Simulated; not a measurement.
# Mo2InO8Rb, PBEsol with spin-orbit coupling: a self-consistent calculation at fixed positions

Program: an electronic-structure code (development build), plane waves with its own PAW datasets. The cell matches entry 1524298 of the Crystallography Open Database, at 1.007 times its volume per atom.

## Input

Lengths are in Å, energies in eV and positions fractional. Keys for the starting density, mixing and convergence are left out.

```yaml
crystal:
  lattice:
    - [5.830169, 0.0, 0.0]
    - [-2.915085, 5.049075, 0.0]
    - [0.0, 0.0, 7.640258]
  atoms:
    - { symbol: Mo, position: [0.3333, 0.6667, 0.24013] }
    - { symbol: Mo, position: [0.6667, 0.3333, 0.75987] }
    - { symbol: In, position: [0.0, 0.0, 0.0] }
    - { symbol: O, position: [0.3333, 0.6667, 0.4935] }
    - { symbol: O, position: [0.6667, 0.3333, 0.5065] }
    - { symbol: Rb, position: [0.0, 0.0, 0.5] }
    - { symbol: O, position: [0.151, 0.302, 0.1738] }
    - { symbol: O, position: [0.698, 0.849, 0.1738] }
    - { symbol: O, position: [0.151, 0.849, 0.1738] }
    - { symbol: O, position: [0.302, 0.151, 0.8262] }
    - { symbol: O, position: [0.849, 0.698, 0.8262] }
    - { symbol: O, position: [0.849, 0.151, 0.8262] }
kpoints:
  mp_grid: { grid: [4, 4, 3], shift: [0.0, 0.0, 0.5] }
magnetization:
  noncollinear: true
  spin_orbit: true
scf:
  occupations: { method: fermi_dirac, width: 0.0771 }
hamiltonian:
  pseudopotentials: { kind: paw_fr }
  xc: pbesol
basis:
  ecutwfc: 420
```

## Result

- Free energy: -23028.0516 eV per cell, -1919.0043 eV per atom (its zero depends on the PAW datasets)
- Energy extrapolated to zero smearing: -23028.0516 eV per cell
- Valence electrons: 98
- k-points at the start of the run: 17
- Spin: spinor wavefunctions, with every site's spin moment under 0.01 μB

Electrons near each atom are the smooth valence density's integral over a sphere (radii in Å: Mo 1.40, In 1.40, O 0.95, Rb 1.40). The spheres may overlap, only waves up to 11 Å⁻¹ are summed, and the values aren't ionic charges.

| Atom | Electrons |
|---|---|
| Mo 1 | 13.06 |
| Mo 2 | 13.06 |
| In 3 | 12.20 |
| O 4 | 5.46 |
| O 5 | 5.46 |
| Rb 6 | 7.47 |
| O 7 | 5.65 |
| O 8 | 5.65 |
| O 9 | 5.65 |
| O 10 | 5.65 |
| O 11 | 5.65 |
| O 12 | 5.65 |

Long-wave Fourier components of the smooth valence density, as its integral over the cell times exp(-iG·r), in electrons:

| h k l | d, Å | Re | Im |
|---|---|---|---|
| 0 0 1 | 7.640 | 9.69 | 0.00 |
| 1 -1 0 | 5.049 | 9.83 | 0.00 |
| 0 1 0 | 5.049 | 9.85 | 0.00 |
| 1 0 0 | 5.049 | 9.85 | 0.00 |
| 1 -1 1 | 4.212 | 35.7 | 0.00 |
| 1 -1 -1 | 4.212 | -11.2 | 0.00 |
| 0 1 1 | 4.212 | 35.7 | 0.00 |
| 0 1 -1 | 4.212 | -11.2 | 0.00 |
| 1 0 1 | 4.212 | -11.2 | 0.00 |
| 1 0 -1 | 4.212 | 35.7 | 0.00 |
| 0 0 2 | 3.820 | -11.3 | 0.00 |
| 1 -1 2 | 3.046 | 16.5 | 0.00 |
| 1 -1 -2 | 3.046 | 4.59 | 0.00 |
| 0 1 2 | 3.046 | 16.5 | 0.00 |

This state isn't known to be the ground state.
